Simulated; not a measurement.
# La2Co2Si4, LDA with spin-orbit coupling: a self-consistent calculation at fixed positions

Program: an electronic-structure code (development build), plane waves with its own PAW datasets. The cell is a known structure type with other elements put in, at an estimated volume. It was generated, and needn't be a real material.

## Input

Lengths are in Å, energies in eV and positions fractional. Keys for the starting density, mixing and convergence are left out.

```yaml
crystal:
  lattice:
    - [4.126184, 0.0, 0.0]
    - [2.063092, -8.703284, 0.0]
    - [0.0, 0.0, -4.010009]
  atoms:
    - { symbol: La, position: [0.1052, 0.7896, 0.75] }
    - { symbol: La, position: [0.8948, 0.2104, 0.25] }
    - { symbol: Co, position: [0.7478, 0.5044, 0.75], spin: 3, spin_axis: [0.0, 0.0, -1.0] }
    - { symbol: Co, position: [0.2522, 0.4956, 0.25], spin: 3, spin_axis: [0.0, 0.0, -1.0] }
    - { symbol: Si, position: [0.455, 0.09, 0.75] }
    - { symbol: Si, position: [0.545, 0.91, 0.25] }
    - { symbol: Si, position: [0.316, 0.368, 0.75] }
    - { symbol: Si, position: [0.684, 0.632, 0.25] }
kpoints:
  mp_grid: { grid: [5, 2, 5], shift: [0.0, 0.0, 0.0] }
magnetization:
  noncollinear: true
  spin_orbit: true
scf:
  occupations: { method: fermi_dirac }
hamiltonian:
  pseudopotentials: { kind: paw_fr }
  xc: lda
basis:
  ecutwfc: 420
```

## Result

- Free energy: -24729.0941 eV per cell, -3091.1368 eV per atom (its zero depends on the PAW datasets)
- Energy extrapolated to zero smearing: -24729.0156 eV per cell
- Valence electrons: 72
- k-points at the start of the run: 18
- Spin: spinor wavefunctions, with every site's spin moment under 0.01 μB

Electrons near each atom are the smooth valence density's integral over a sphere (radii in Å: La 1.40, Co 1.39, Si 1.40). The spheres may overlap, only waves up to 11 Å⁻¹ are summed, and the values aren't ionic charges.

| Atom | Electrons |
|---|---|
| La 1 | 8.31 |
| La 2 | 8.31 |
| Co 3 | 16.91 |
| Co 4 | 16.91 |
| Si 5 | 3.44 |
| Si 6 | 3.44 |
| Si 7 | 3.68 |
| Si 8 | 3.68 |

Long-wave Fourier components of the smooth valence density, as its integral over the cell times exp(-iG·r), in electrons:

| h k l | d, Å | Re | Im |
|---|---|---|---|
| 0 1 0 | 8.703 | -26.8 | 0.00 |
| 0 2 0 | 4.352 | 19.2 | 0.00 |
| 1 0 0 | 4.015 | 3.78 | 0.00 |
| 1 1 0 | 4.015 | 3.77 | 0.00 |
| 0 1 1 | 3.642 | -6.81 | 0.00 |
| 0 1 -1 | 3.642 | 6.81 | 0.00 |
| 1 2 0 | 3.363 | -1.85 | 0.00 |
| 1 -1 0 | 3.363 | -1.85 | 0.00 |
| 0 2 1 | 2.949 | -2.39 | 0.00 |
| 0 2 -1 | 2.949 | 2.39 | 0.00 |
| 0 3 0 | 2.901 | -28.4 | 0.00 |
| 1 0 1 | 2.837 | -18.0 | 0.00 |
| 1 0 -1 | 2.837 | 18.0 | 0.00 |
| 1 1 1 | 2.837 | 18.0 | 0.00 |

This state isn't known to be the ground state.
